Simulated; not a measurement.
# SeRb2Cl6, a composed functional: a self-consistent calculation at fixed positions

Program: an electronic-structure code (development build), plane waves with its own PAW datasets. The cell is a known structure type with other elements put in, at an estimated volume. It was generated, and needn't be a real material.

## Input

Lengths are in Å, energies in eV and positions fractional. Keys for the starting density, mixing and convergence are left out.

```yaml
crystal:
  lattice:
    - [0.0, 5.123043, 5.123043]
    - [5.123043, 0.0, 5.123043]
    - [5.123043, 5.123043, 0.0]
  atoms:
    - { symbol: Se, position: [0.0, 0.0, 0.0] }
    - { symbol: Rb, position: [0.25, 0.25, 0.25] }
    - { symbol: Rb, position: [0.75, 0.75, 0.75] }
    - { symbol: Cl, position: [0.765, 0.235, 0.235] }
    - { symbol: Cl, position: [0.235, 0.765, 0.235] }
    - { symbol: Cl, position: [0.235, 0.765, 0.765] }
    - { symbol: Cl, position: [0.765, 0.235, 0.765] }
    - { symbol: Cl, position: [0.235, 0.235, 0.765] }
    - { symbol: Cl, position: [0.765, 0.765, 0.235] }
kpoints:
  mp_grid: { grid: [3, 3, 3], shift: [0.0, 0.0, 0.0] }
magnetization:
  spin_polarized: false
scf:
  occupations: { method: fermi_dirac, width: 0.04 }
  lower_state_search: "off"
hamiltonian:
  pseudopotentials: { kind: paw }
  xc: { exchange: r2scan, correlation: pbe }
basis:
  ecutwfc: 500
```

## Result

- Free energy: -18546.3294 eV per cell, -2060.7033 eV per atom (its zero depends on the PAW datasets)
- Energy extrapolated to zero smearing: -18546.3294 eV per cell
- Valence electrons: 76
- k-points at the start of the run: 4
- Spin: not polarised

Electrons near each atom are the smooth valence density's integral over a sphere (radii in Å: Se 1.40, Rb 1.40, Cl 1.28). The spheres may overlap, only waves up to 11 Å⁻¹ are summed, and the values aren't ionic charges.

| Atom | Electrons |
|---|---|
| Se 1 | 14.80 |
| Rb 2 | 7.46 |
| Rb 3 | 7.46 |
| Cl 4 | 6.21 |
| Cl 5 | 6.21 |
| Cl 6 | 6.21 |
| Cl 7 | 6.21 |
| Cl 8 | 6.21 |
| Cl 9 | 6.21 |

Long-wave Fourier components of the smooth valence density, as its integral over the cell times exp(-iG·r), in electrons:

| h k l | d, Å | Re | Im |
|---|---|---|---|
| 0 0 1 | 5.916 | 17.3 | 0.00 |
| 0 1 0 | 5.916 | 17.3 | 0.00 |
| 1 0 0 | 5.916 | 17.3 | 0.00 |
| 1 1 1 | 5.916 | 17.3 | 0.00 |
| 0 1 1 | 5.123 | 11.6 | 0.00 |
| 1 0 1 | 5.123 | 11.6 | 0.00 |
| 1 1 0 | 5.123 | 11.6 | 0.00 |
| 0 1 -1 | 3.623 | 13.4 | 0.00 |
| 1 0 -1 | 3.623 | 13.4 | 0.00 |
| 1 1 2 | 3.623 | 13.4 | 0.00 |
| 1 2 1 | 3.623 | 13.4 | 0.00 |
| 1 -1 0 | 3.623 | 13.4 | 0.00 |
| 2 1 1 | 3.623 | 13.4 | 0.00 |
| 0 1 2 | 3.089 | 10.1 | 0.00 |

This state isn't known to be the ground state.
